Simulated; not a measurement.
# NiAgO2, a composed functional: a self-consistent calculation at fixed positions

Program: an electronic-structure code (development build), plane waves with its own PAW datasets. The cell is strained, with displaced atoms. It was generated, and needn't be a real material.

## Input

Lengths are in Å, energies in eV and positions fractional. Keys for the starting density, mixing and convergence are left out.

```yaml
crystal:
  lattice:
    - [2.958446, -0.067142, -0.000376]
    - [-1.537369, 2.636484, -0.103114]
    - [0.037981, -1.983796, 6.267969]
  atoms:
    - { symbol: Ni, position: [0.514118, 0.997582, 0.497634], spin: 2.0 }
    - { symbol: Ag, position: [0.998118, 0.009416, 0.000597] }
    - { symbol: O, position: [0.120203, 0.227196, 0.346105] }
    - { symbol: O, position: [0.877659, 0.769593, 0.657573] }
kpoints:
  mp_grid: { grid: [7, 7, 3], shift: [0, 0, 0] }
magnetization:
  spin_polarized: true
scf:
  occupations: { method: fermi_dirac }
hamiltonian:
  pseudopotentials: { kind: paw }
  xc:
    exchange: hjs_pbesol
    correlation: pbesol
    exx: { coeff: 0.156, omega: 0.299 }
basis:
  ecutwfc: 420
```

## Result

- Free energy: -14466.8862 eV per cell, -3616.7215 eV per atom (its zero depends on the PAW datasets)
- Energy extrapolated to zero smearing: -14466.8755 eV per cell
- Valence electrons: 49
- k-points at the start of the run: 74
- Spin: collinear
- Total spin moment of the cell: about 1.0 μB

Electrons near each atom are the smooth valence density's integral over a sphere (radii in Å: Ni 1.38, Ag 1.40, O 0.95). The spheres may overlap, only waves up to 11 Å⁻¹ are summed, and the values aren't ionic charges. The spin moments are the program's own, from other spheres that don't overlap.

| Atom | Electrons | Spin moment, μB |
|---|---|---|
| Ni 1 | 18.23 | 0.90 |
| Ag 2 | 18.05 | -0.01 |
| O 3 | 5.64 | 0.03 |
| O 4 | 5.62 | 0.02 |

Long-wave Fourier components of the smooth valence density, as its integral over the cell times exp(-iG·r), in electrons:

| h k l | d, Å | Re | Im |
|---|---|---|---|
| 0 0 1 | 6.184 | -5.81 | -0.23 |
| 0 0 2 | 3.092 | 23.1 | 0.38 |
| 0 1 -1 | 2.598 | 4.67 | -0.49 |
| 1 -1 0 | 2.581 | 4.92 | 2.06 |
| 1 -1 1 | 2.546 | 23.9 | -0.37 |
| 1 0 0 | 2.484 | 4.15 | 1.23 |
| 1 0 -1 | 2.458 | 23.9 | -1.05 |
| 0 1 0 | 2.449 | 23.7 | -0.44 |
| 0 1 -2 | 2.345 | 14.9 | -0.93 |
| 1 -1 -1 | 2.245 | 14.4 | -0.69 |
| 1 -1 2 | 2.179 | -7.49 | 1.57 |
| 1 0 1 | 2.177 | 14.0 | -0.72 |
| 1 0 -2 | 2.126 | -7.63 | 1.30 |
| 0 0 3 | 2.062 | 4.26 | -0.79 |

This state isn't known to be the ground state.
